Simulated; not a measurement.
# La2Cu8Eu6, r2SCAN: a self-consistent calculation at fixed positions

Program: an electronic-structure code (development build), plane waves with its own PAW datasets. The cell is disordered. It was generated, and needn't be a real material.

## Input

Lengths are in Å, energies in eV and positions fractional. Keys for the starting density, mixing and convergence are left out.

```yaml
crystal:
  lattice:
    - [6.904316, -0.137982, 0.039425]
    - [-0.444777, 7.800879, -1.039465]
    - [0.558725, 0.489247, 6.828805]
  atoms:
    - { symbol: La, position: [0.229842, 0.126895, 0.894814] }
    - { symbol: La, position: [0.483182, 0.465863, 0.064776] }
    - { symbol: Cu, position: [0.29773, 0.190579, 0.336283] }
    - { symbol: Cu, position: [0.01567, 0.201719, 0.580876] }
    - { symbol: Cu, position: [0.909709, 0.816739, 0.41007] }
    - { symbol: Cu, position: [0.621214, 0.114471, 0.006258] }
    - { symbol: Cu, position: [0.379896, 0.775819, 0.754027] }
    - { symbol: Cu, position: [0.89541, 0.979578, 0.120494] }
    - { symbol: Cu, position: [0.55774, 0.774328, 0.38945] }
    - { symbol: Cu, position: [0.025032, 0.817013, 0.752464] }
    - { symbol: Eu, position: [0.83607, 0.342227, 0.28737] }
    - { symbol: Eu, position: [0.252176, 0.809944, 0.157875] }
    - { symbol: Eu, position: [0.615257, 0.093333, 0.594406] }
    - { symbol: Eu, position: [0.709734, 0.582286, 0.661517] }
    - { symbol: Eu, position: [0.055124, 0.498379, 0.91105] }
    - { symbol: Eu, position: [0.226813, 0.528325, 0.473396] }
kpoints:
  mp_grid: { grid: [3, 3, 3], shift: [0.5, 0.0, 0.5] }
magnetization:
  spin_polarized: false
scf:
  occupations: { method: fermi_dirac, width: 0.0396 }
  lower_state_search: standard
hamiltonian:
  pseudopotentials: { kind: paw }
  xc: r2scan
basis:
  ecutwfc: 500
```

## Result

- Free energy: -118210.7357 eV per cell, -7388.1710 eV per atom (its zero depends on the PAW datasets)
- Energy extrapolated to zero smearing: -118210.6404 eV per cell
- Valence electrons: 276
- k-points at the start of the run: 14
- Spin: not polarised

Electrons near each atom are the smooth valence density's integral over a sphere (radii in Å: La 1.40, Cu 1.40, Eu 1.40). The spheres may overlap, only waves up to 11 Å⁻¹ are summed, and the values aren't ionic charges.

| Atom | Electrons |
|---|---|
| La 1 | 8.37 |
| La 2 | 8.39 |
| Cu 3 | 18.39 |
| Cu 4 | 18.52 |
| Cu 5 | 18.52 |
| Cu 6 | 18.44 |
| Cu 7 | 18.57 |
| Cu 8 | 18.43 |
| Cu 9 | 18.57 |
| Cu 10 | 18.51 |
| Eu 11 | 14.89 |
| Eu 12 | 14.86 |
| Eu 13 | 14.77 |
| Eu 14 | 14.85 |
| Eu 15 | 14.93 |
| Eu 16 | 14.85 |

Long-wave Fourier components of the smooth valence density, as its integral over the cell times exp(-iG·r), in electrons:

| h k l | d, Å | Re | Im |
|---|---|---|---|
| 0 1 0 | 7.845 | 28.0 | 19.7 |
| 1 0 0 | 6.863 | 17.9 | -2.01 |
| 0 0 1 | 6.832 | -24.7 | -3.54 |
| 1 -1 0 | 5.359 | -7.25 | 14.9 |
| 0 1 -1 | 5.310 | 27.4 | 1.34 |
| 1 0 1 | 5.051 | 2.46 | 0.65 |
| 0 1 1 | 5.008 | -6.56 | -19.0 |
| 1 1 0 | 4.991 | 6.41 | 10.7 |
| 1 0 -1 | 4.657 | -9.73 | -9.73 |
| 1 -1 1 | 4.446 | -21.9 | -35.2 |
| 1 1 1 | 4.072 | 29.8 | 25.2 |
| 1 -1 -1 | 4.019 | -31.8 | 2.47 |
| 1 1 -1 | 3.990 | 14.9 | 19.5 |
| 0 2 0 | 3.923 | -34.6 | -7.33 |

This state isn't known to be the ground state.
